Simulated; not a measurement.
# K2Yb2S4, PBE +U: a self-consistent calculation at fixed positions

Program: an electronic-structure code (development build), plane waves with its own PAW datasets. The cell matches entry 2020016 of the Crystallography Open Database, at 1.022 times its volume per atom.

## Input

Lengths are in Å, energies in eV and positions fractional. Keys for the starting density, mixing and convergence are left out.

```yaml
crystal:
  lattice:
    - [0.0, 2.30374311, 14.64529459]
    - [3.99018807, 0.0, 0.0]
    - [0.0, -2.30373304, 7.32264729]
  atoms:
    - { symbol: K, position: [0.0, 0.0, 0.0] }
    - { symbol: K, position: [0.5, 0.5, 0.0] }
    - { symbol: Yb, position: [0.0, 0.5, 0.5] }
    - { symbol: Yb, position: [0.5, 0.0, 0.5] }
    - { symbol: S, position: [0.23346, 0.0, 0.23346] }
    - { symbol: S, position: [0.73346, 0.5, 0.23346] }
    - { symbol: S, position: [0.26654, 0.5, 0.76654] }
    - { symbol: S, position: [0.76654, 0.0, 0.76654] }
kpoints:
  mp_grid: { grid: [3, 5, 5], shift: [0.5, 0.5, 0.5] }
magnetization:
  spin_polarized: true
scf:
  occupations: { method: gaussian, width: 0.0122 }
hamiltonian:
  pseudopotentials: { kind: paw }
  xc: pbe
  hubbard:
    projectors: all-electron-ortho-atomic
    sites: [{ species: Yb, l: f, u_eff: 7.41 }]
basis:
  ecutwfc: 420
```

## Result

- Free energy: -34285.1178 eV per cell, -4285.6397 eV per atom (its zero depends on the PAW datasets)
- Energy extrapolated to zero smearing: -34285.1178 eV per cell
- Valence electrons: 90
- k-points at the start of the run: 38 (the crystal's symmetry wasn't imposed)
- Spin: collinear
- Total spin moment of the cell: about 0.0 μB

Electrons near each atom are the smooth valence density's integral over a sphere (radii in Å: K 1.40, Yb 1.40, S 1.32). The spheres may overlap, only waves up to 11 Å⁻¹ are summed, and the values aren't ionic charges. The spin moments are the program's own, from other spheres that don't overlap.

| Atom | Electrons | Spin moment, μB |
|---|---|---|
| K 1 | 7.87 | 0.00 |
| K 2 | 7.87 | 0.00 |
| Yb 3 | 21.83 | -0.96 |
| Yb 4 | 21.83 | 0.96 |
| S 5 | 5.40 | 0.00 |
| S 6 | 5.40 | 0.00 |
| S 7 | 5.40 | 0.00 |
| S 8 | 5.40 | 0.00 |

Long-wave Fourier components of the smooth valence density, as its integral over the cell times exp(-iG·r), in electrons:

| h k l | d, Å | Re | Im |
|---|---|---|---|
| 2 0 1 | 7.323 | -34.8 | 0.00 |
| 4 0 2 | 3.661 | 36.1 | 0.00 |
| 1 1 0 | 3.414 | -22.1 | 0.00 |
| 1 -1 0 | 3.414 | -22.1 | 0.00 |
| 0 0 1 | 3.414 | -22.1 | 0.00 |
| 2 0 0 | 3.296 | 32.9 | 0.00 |
| 1 1 1 | 3.296 | 32.9 | 0.00 |
| 1 -1 1 | 3.296 | 32.9 | 0.00 |
| 3 1 1 | 2.925 | 51.3 | 0.00 |
| 3 -1 1 | 2.925 | 51.3 | 0.00 |
| 2 0 2 | 2.925 | 51.3 | 0.00 |
| 4 0 1 | 2.716 | -16.9 | 0.00 |
| 3 1 2 | 2.716 | -16.9 | 0.00 |
| 3 -1 2 | 2.716 | -16.9 | 0.00 |

This state isn't known to be the ground state.
